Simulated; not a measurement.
# PbTe, PBE: a self-consistent calculation at fixed positions

Program: an electronic-structure code (development build), plane waves with its own PAW datasets. The cell matches entry 1538618 of the Crystallography Open Database, at 1.021 times its volume per atom.

## Input

Lengths are in Å, energies in eV and positions fractional. Keys for the starting density, mixing and convergence are left out.

```yaml
crystal:
  lattice:
    - [0.0, 3.25387, 3.25387]
    - [3.25387, 0.0, 3.25387]
    - [3.25387, 3.25387, 0.0]
  atoms:
    - { symbol: Pb, position: [0.0, 0.0, 0.0] }
    - { symbol: Te, position: [0.5, 0.5, 0.5] }
kpoints:
  mp_grid: { grid: [5, 5, 5], shift: [0.0, 0.0, 0.0] }
magnetization:
  spin_polarized: false
scf:
  occupations: { method: cold, width: 0.101 }
  lower_state_search: "off"
hamiltonian:
  pseudopotentials: { kind: paw }
  xc: pbe
basis:
  ecutwfc: 420
```

## Result

- Free energy: -18887.1806 eV per cell, -9443.5903 eV per atom (its zero depends on the PAW datasets)
- Energy extrapolated to zero smearing: -18887.1806 eV per cell
- Valence electrons: 30
- k-points at the start of the run: 10
- Spin: not polarised

Electrons near each atom are the smooth valence density's integral over a sphere (radii in Å: Pb 1.40, Te 1.40). The spheres may overlap, only waves up to 11 Å⁻¹ are summed, and the values aren't ionic charges.

| Atom | Electrons |
|---|---|
| Pb 1 | 11.86 |
| Te 2 | 14.11 |

Long-wave Fourier components of the smooth valence density, as its integral over the cell times exp(-iG·r), in electrons:

| h k l | d, Å | Re | Im |
|---|---|---|---|
| 0 1 0 | 3.757 | -2.11 | 0.00 |
| 1 0 0 | 3.757 | -2.11 | 0.00 |
| 0 0 1 | 3.757 | -2.11 | 0.00 |
| 1 1 1 | 3.757 | -2.11 | 0.00 |
| 0 1 1 | 3.254 | 18.1 | 0.00 |
| 1 0 1 | 3.254 | 18.1 | 0.00 |
| 1 1 0 | 3.254 | 18.1 | 0.00 |
| 0 1 -1 | 2.301 | 12.5 | 0.00 |
| 1 0 -1 | 2.301 | 12.5 | 0.00 |
| 1 -1 0 | 2.301 | 12.5 | 0.00 |
| 1 2 1 | 2.301 | 12.5 | 0.00 |
| 2 1 1 | 2.301 | 12.5 | 0.00 |
| 1 1 2 | 2.301 | 12.5 | 0.00 |
| 0 1 2 | 1.962 | -1.64 | 0.00 |

This state isn't known to be the ground state.
